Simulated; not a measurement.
# Cd4Er2, r2SCAN: a self-consistent calculation at fixed positions

Program: an electronic-structure code (development build), plane waves with its own PAW datasets. The cell is a crystal's, with a point defect. It was generated, and needn't be a real material.

## Input

Lengths are in Å, energies in eV and positions fractional. Keys for the starting density, mixing and convergence are left out.

```yaml
crystal:
  lattice:
    - [-0.060045, 4.062597, 4.034841]
    - [4.097242, -0.047621, 4.022418]
    - [4.030297, 3.983228, 0.019324]
  atoms:
    - { symbol: Cd, position: [0.014159, 0.005668, 0.991787] }
    - { symbol: Er, position: [0.285642, 0.207363, 0.258337] }
    - { symbol: Cd, position: [0.595105, 0.623281, 0.640048] }
    - { symbol: Cd, position: [0.16373, 0.599391, 0.61288] }
    - { symbol: Er, position: [0.642217, 0.594711, 0.135766] }
    - { symbol: Cd, position: [0.636077, 0.100884, 0.63082] }
kpoints:
  mp_grid: { grid: [4, 4, 4], shift: [0.5, 0.5, 0.0] }
magnetization:
  spin_polarized: false
scf:
  occupations: { method: fermi_dirac, width: 0.1114 }
  lower_state_search: standard
hamiltonian:
  pseudopotentials: { kind: paw }
  xc: r2scan
basis:
  ecutwfc: 500
```

## Result

- Free energy: -57265.7091 eV per cell, -9544.2848 eV per atom (its zero depends on the PAW datasets)
- Energy extrapolated to zero smearing: -57265.2716 eV per cell
- Valence electrons: 124
- k-points at the start of the run: 32
- Spin: not polarised

Electrons near each atom are the smooth valence density's integral over a sphere (radii in Å: Cd 1.40, Er 1.40). The spheres may overlap, only waves up to 11 Å⁻¹ are summed, and the values aren't ionic charges.

| Atom | Electrons |
|---|---|
| Cd 1 | 18.71 |
| Er 2 | 19.99 |
| Cd 3 | 19.01 |
| Cd 4 | 18.99 |
| Er 5 | 20.24 |
| Cd 6 | 18.97 |

Long-wave Fourier components of the smooth valence density, as the integral over the cell of the density times exp(-iG·r), in electrons:

| h k l | d, Å | Re | Im |
|---|---|---|---|
| 1 0 0 | 4.737 | -14.9 | 2.76 |
| 0 1 0 | 4.718 | -5.50 | 3.78 |
| 1 1 1 | 4.646 | -8.34 | -7.30 |
| 0 0 1 | 4.616 | -7.10 | 5.27 |
| 0 1 1 | 4.092 | -2.25 | -1.97 |
| 1 0 1 | 4.045 | 4.90 | 4.95 |
| 1 1 0 | 4.019 | 3.32 | -3.64 |
| 1 -1 0 | 2.923 | 27.4 | -1.19 |
| 1 2 1 | 2.870 | 27.5 | 3.05 |
| 1 0 -1 | 2.865 | 26.0 | 3.61 |
| 2 1 1 | 2.862 | 28.5 | -7.51 |
| 0 1 -1 | 2.840 | 25.8 | -0.24 |
| 1 1 2 | 2.833 | 25.9 | 0.50 |
| 1 -1 -1 | 2.483 | 42.7 | 16.9 |

This state isn't known to be the ground state. Spin polarisation was switched off, and a magnetic state may lie much lower.
